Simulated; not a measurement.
# NiZnCdO2, a composed functional: a self-consistent calculation at fixed positions

Program: an electronic-structure code (development build), plane waves with its own PAW datasets. The cell is a crystal's, with a point defect. It was generated, and needn't be a real material.

## Input

Lengths are in Å, energies in eV and positions fractional. Keys for the starting density, mixing and convergence are left out.

```yaml
crystal:
  lattice:
    - [3.050321, -0.01069, -0.031674]
    - [-1.534418, 2.497671, 0.048559]
    - [-1.615156, 0.939796, 7.923945]
  atoms:
    - { symbol: Ni, position: [0.971301, 0.987316, 0.000393], spin: 2.0 }
    - { symbol: Zn, position: [0.233989, 0.78606, 0.647573], spin: 0.0 }
    - { symbol: Cd, position: [0.789194, 0.211625, 0.358565], spin: 0.0 }
    - { symbol: O, position: [0.372193, 0.612556, 0.124113], spin: 0.0 }
    - { symbol: O, position: [0.603494, 0.351079, 0.868671], spin: 0.0 }
kpoints:
  mp_grid: { grid: [7, 7, 3], shift: [0, 0, 0] }
magnetization:
  spin_polarized: true
scf:
  occupations: { method: fermi_dirac }
hamiltonian:
  pseudopotentials: { kind: paw }
  xc: { preset: r2scan0, exx: 0.31 }
basis:
  ecutwfc: 500
```

## Result

- Free energy: -18568.8892 eV per cell, -3713.7778 eV per atom (its zero depends on the PAW datasets)
- Energy extrapolated to zero smearing: -18568.8890 eV per cell
- Valence electrons: 62
- k-points at the start of the run: 74
- Spin: collinear
- Total spin moment of the cell: about 2.0 μB

Electrons near each atom are the smooth valence density's integral over a sphere (radii in Å: Ni 1.38, Zn 1.40, Cd 1.40, O 0.95). The spheres may overlap, only waves up to 11 Å⁻¹ are summed, and the values aren't ionic charges. The spin moments are the program's own, from other spheres that don't overlap.

| Atom | Electrons | Spin moment, μB |
|---|---|---|
| Ni 1 | 18.14 | 1.69 |
| Zn 2 | 10.97 | 0.02 |
| Cd 3 | 18.75 | 0.01 |
| O 4 | 5.74 | 0.09 |
| O 5 | 5.70 | 0.07 |

Long-wave Fourier components of the smooth valence density, as its integral over the cell times exp(-iG·r), in electrons:

| h k l | d, Å | Re | Im |
|---|---|---|---|
| 0 0 1 | 7.894 | 6.71 | -5.36 |
| 0 0 2 | 3.947 | 8.91 | 6.03 |
| 0 0 3 | 2.631 | 24.4 | -3.37 |
| 1 -1 -1 | 2.603 | 11.6 | -2.85 |
| 1 0 0 | 2.577 | 10.0 | 5.72 |
| 1 0 -1 | 2.536 | -5.45 | 1.17 |
| 1 -1 0 | 2.531 | -5.19 | 4.32 |
| 0 1 0 | 2.471 | 11.4 | -3.53 |
| 0 1 1 | 2.451 | -4.75 | 2.87 |
| 1 -1 -2 | 2.416 | 15.8 | 4.56 |
| 1 0 1 | 2.372 | 16.3 | -2.59 |
| 1 0 -2 | 2.279 | 32.6 | 0.24 |
| 0 1 -1 | 2.275 | 15.5 | 3.39 |
| 1 -1 1 | 2.255 | 32.3 | 1.22 |

This state isn't known to be the ground state.
